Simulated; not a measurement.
# Y4Hg8, r2SCAN: a self-consistent calculation at fixed positions

Program: an electronic-structure code (development build), plane waves with its own PAW datasets. The cell is strained, with displaced atoms. It was generated, and needn't be a real material.

## Input

Lengths are in Å, energies in eV and positions fractional. Keys for the starting density, mixing and convergence are left out.

```yaml
crystal:
  lattice:
    - [7.177612, 4.105182, 0.01197]
    - [-2.498537, 4.288779, -0.062115]
    - [0.054907, -0.074614, 6.961474]
  atoms:
    - { symbol: "Y", position: [0.007039, 0.008117, 0.00132] }
    - { symbol: "Y", position: [0.005416, 0.00755, 0.496679] }
    - { symbol: "Y", position: [0.484341, 0.484054, 0.999255] }
    - { symbol: "Y", position: [0.48828, 0.471725, 0.508103] }
    - { symbol: Hg, position: [0.175177, 0.503058, 0.263868] }
    - { symbol: Hg, position: [0.169351, 0.504783, 0.742971] }
    - { symbol: Hg, position: [0.653888, 0.995345, 0.240976] }
    - { symbol: Hg, position: [0.670502, 0.002139, 0.752989] }
    - { symbol: Hg, position: [0.320843, 0.995002, 0.259995] }
    - { symbol: Hg, position: [0.329567, 0.987902, 0.768315] }
    - { symbol: Hg, position: [0.837919, 0.488079, 0.242642] }
    - { symbol: Hg, position: [0.832126, 0.507394, 0.753875] }
kpoints:
  mp_grid: { grid: [2, 4, 3], shift: [0.5, 0.5, 0.5] }
magnetization:
  spin_polarized: false
scf:
  occupations: { method: fermi_dirac }
  lower_state_search: "off"
hamiltonian:
  pseudopotentials: { kind: paw }
  xc: r2scan
basis:
  ecutwfc: 500
```

## Result

- Free energy: -126067.2166 eV per cell, -10505.6014 eV per atom (its zero depends on the PAW datasets)
- Energy extrapolated to zero smearing: -126067.0809 eV per cell
- Valence electrons: 204
- k-points at the start of the run: 12
- Spin: not polarised

Electrons near each atom are the smooth valence density's integral over a sphere (radii in Å: Y 1.40, Hg 1.40). The spheres may overlap, only waves up to 11 Å⁻¹ are summed, and the values aren't ionic charges.

| Atom | Electrons |
|---|---|
| Y 1 | 8.77 |
| Y 2 | 8.76 |
| Y 3 | 8.77 |
| Y 4 | 8.77 |
| Hg 5 | 18.78 |
| Hg 6 | 18.77 |
| Hg 7 | 18.69 |
| Hg 8 | 18.71 |
| Hg 9 | 18.79 |
| Hg 10 | 18.76 |
| Hg 11 | 18.69 |
| Hg 12 | 18.71 |

Long-wave Fourier components of the smooth valence density, as its integral over the cell times exp(-iG·r), in electrons:

| h k l | d, Å | Re | Im |
|---|---|---|---|
| 1 0 0 | 8.268 | 0.05 | -4.73 |
| 0 0 1 | 6.960 | 1.23 | 0.25 |
| 1 0 1 | 5.332 | -3.58 | 3.09 |
| 1 0 -1 | 5.317 | 0.39 | 3.00 |
| 0 1 0 | 4.962 | 0.16 | -0.61 |
| 1 -1 0 | 4.270 | -34.8 | -0.24 |
| 1 1 0 | 4.240 | -30.5 | 0.66 |
| 2 0 0 | 4.134 | -36.2 | 0.37 |
| 0 1 -1 | 4.090 | 4.79 | 1.31 |
| 0 1 1 | 3.992 | 0.81 | -0.19 |
| 1 -1 1 | 3.678 | -0.37 | -0.54 |
| 1 1 -1 | 3.654 | 1.35 | -3.20 |
| 1 -1 -1 | 3.602 | -0.92 | -2.58 |
| 1 1 1 | 3.588 | -2.32 | -2.34 |

This state isn't known to be the ground state.
